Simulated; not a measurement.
# CuSn2Sb3, r2SCAN: a self-consistent calculation at fixed positions

Program: an electronic-structure code (development build), plane waves with its own PAW datasets. The cell is a known structure type with other elements put in, at an estimated volume. It was generated, and needn't be a real material.

## Input

Lengths are in Å, energies in eV and positions fractional. Keys for the starting density, mixing and convergence are left out.

```yaml
crystal:
  lattice:
    - [4.127351, 0.0, 0.0]
    - [0.0, 4.127351, 0.0]
    - [0.0, 0.0, 9.10973]
  atoms:
    - { symbol: Cu, position: [0.0, 0.0, 0.0] }
    - { symbol: Sn, position: [0.0, 0.5, 0.7365] }
    - { symbol: Sn, position: [0.5, 0.0, 0.2635] }
    - { symbol: Sb, position: [0.5, 0.5, 0.0] }
    - { symbol: Sb, position: [0.0, 0.5, 0.3835] }
    - { symbol: Sb, position: [0.5, 0.0, 0.6165] }
kpoints:
  mp_grid: { grid: [4, 4, 2], shift: [0.5, 0.5, 0.5] }
magnetization:
  spin_polarized: false
scf:
  occupations: { method: fermi_dirac, width: 0.1172 }
  lower_state_search: "off"
hamiltonian:
  pseudopotentials: { kind: paw }
  xc: r2scan
basis:
  ecutwfc: 500
```

## Result

- Free energy: -38203.9503 eV per cell, -6367.3250 eV per atom (its zero depends on the PAW datasets)
- Energy extrapolated to zero smearing: -38203.8512 eV per cell
- Valence electrons: 92
- k-points at the start of the run: 3
- Spin: not polarised

Electrons near each atom are the smooth valence density's integral over a sphere (radii in Å: Cu 1.40, Sn 1.40, Sb 1.40). The spheres may overlap, only waves up to 11 Å⁻¹ are summed, and the values aren't ionic charges.

| Atom | Electrons |
|---|---|
| Cu 1 | 18.20 |
| Sn 2 | 12.16 |
| Sn 3 | 12.16 |
| Sb 4 | 13.01 |
| Sb 5 | 12.99 |
| Sb 6 | 12.99 |

Long-wave Fourier components of the smooth valence density, as its integral over the cell times exp(-iG·r), in electrons:

| h k l | d, Å | Re | Im |
|---|---|---|---|
| 0 0 1 | 9.110 | 9.34 | 0.00 |
| 0 0 2 | 4.555 | 9.68 | 0.00 |
| 0 1 0 | 4.127 | 5.31 | 0.00 |
| 1 0 0 | 4.127 | 5.31 | 0.00 |
| 0 1 1 | 3.760 | 5.44 | -5.21 |
| 0 1 -1 | 3.760 | 5.44 | 5.21 |
| 1 0 1 | 3.760 | 5.44 | 5.21 |
| 1 0 -1 | 3.760 | 5.44 | -5.21 |
| 0 1 2 | 3.058 | 5.73 | -15.1 |
| 0 1 -2 | 3.058 | 5.73 | 15.1 |
| 1 0 2 | 3.058 | 5.73 | 15.1 |
| 1 0 -2 | 3.058 | 5.73 | -15.1 |
| 0 0 3 | 3.037 | 38.2 | 0.00 |
| 1 1 0 | 2.918 | -10.1 | 0.00 |

This state isn't known to be the ground state.
